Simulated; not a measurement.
# Ge2O8Cd2Li4, r2SCAN: a self-consistent calculation at fixed positions

Program: an electronic-structure code (development build), plane waves with its own PAW datasets. The cell matches entry 1530192 of the Crystallography Open Database, at 1.002 times its volume per atom.

## Input

Lengths are in Å, energies in eV and positions fractional. Keys for the starting density, mixing and convergence are left out.

```yaml
crystal:
  lattice:
    - [6.6438, 0.0, 0.0]
    - [0.0, 5.47313, 0.0]
    - [0.0, 0.0, 5.132935]
  atoms:
    - { symbol: Ge, position: [0.5, 0.187, 0.001] }
    - { symbol: Ge, position: [0.0, 0.813, 0.501] }
    - { symbol: O, position: [0.5, 0.194, 0.38] }
    - { symbol: O, position: [0.0, 0.806, 0.88] }
    - { symbol: O, position: [0.286, 0.34, 0.893] }
    - { symbol: O, position: [0.214, 0.66, 0.393] }
    - { symbol: O, position: [0.714, 0.34, 0.893] }
    - { symbol: O, position: [0.786, 0.66, 0.393] }
    - { symbol: Cd, position: [0.0, 0.179, 0.0] }
    - { symbol: Cd, position: [0.5, 0.821, 0.5] }
    - { symbol: Li, position: [0.259, 0.333, 0.51] }
    - { symbol: Li, position: [0.241, 0.667, 0.01] }
    - { symbol: Li, position: [0.741, 0.333, 0.51] }
    - { symbol: Li, position: [0.759, 0.667, 0.01] }
    - { symbol: O, position: [0.0, 0.16, 0.441] }
    - { symbol: O, position: [0.5, 0.84, 0.941] }
kpoints:
  mp_grid: { grid: [3, 4, 4], shift: [0.0, 0.0, 0.5] }
magnetization:
  spin_polarized: false
scf:
  occupations: { method: gaussian, width: 0.0142 }
  lower_state_search: "off"
hamiltonian:
  pseudopotentials: { kind: paw }
  xc: r2scan
basis:
  ecutwfc: 500
```

## Result

- Free energy: -30520.3981 eV per cell, -1907.5249 eV per atom (its zero depends on the PAW datasets)
- Energy extrapolated to zero smearing: -30520.3981 eV per cell
- Valence electrons: 128
- k-points at the start of the run: 12
- Spin: not polarised

Electrons near each atom are the smooth valence density's integral over a sphere (radii in Å: Ge 1.40, O 0.95, Cd 1.40, Li 1.40). The spheres may overlap, only waves up to 11 Å⁻¹ are summed, and the values aren't ionic charges.

| Atom | Electrons |
|---|---|
| Ge 1 | 14.32 |
| Ge 2 | 14.32 |
| O 3 | 5.71 |
| O 4 | 5.71 |
| O 5 | 5.79 |
| O 6 | 5.79 |
| O 7 | 5.79 |
| O 8 | 5.79 |
| Cd 9 | 18.81 |
| Cd 10 | 18.81 |
| Li 11 | 3.83 |
| Li 12 | 3.83 |
| Li 13 | 3.83 |
| Li 14 | 3.83 |
| O 15 | 5.66 |
| O 16 | 5.66 |

Long-wave Fourier components of the smooth valence density, as its integral over the cell times exp(-iG·r), in electrons:

| h k l | d, Å | Re | Im |
|---|---|---|---|
| 0 1 0 | 5.473 | 17.2 | 0.00 |
| 1 1 0 | 4.224 | 0.00 | -3.00 |
| 1 -1 0 | 4.224 | 0.00 | 3.00 |
| 1 0 1 | 4.062 | 4.41 | 0.59 |
| 1 0 -1 | 4.062 | 4.41 | -0.59 |
| 0 1 1 | 3.744 | 1.33 | -37.9 |
| 0 1 -1 | 3.744 | -1.33 | -37.9 |
| 2 0 0 | 3.322 | 42.4 | 0.00 |
| 1 1 1 | 3.262 | 3.81 | 1.96 |
| 1 1 -1 | 3.262 | 3.81 | -1.96 |
| 1 -1 1 | 3.262 | 3.81 | 1.96 |
| 1 -1 -1 | 3.262 | 3.81 | -1.96 |
| 2 1 0 | 2.840 | 38.2 | 0.00 |
| 2 -1 0 | 2.840 | 38.2 | 0.00 |

This state isn't known to be the ground state.
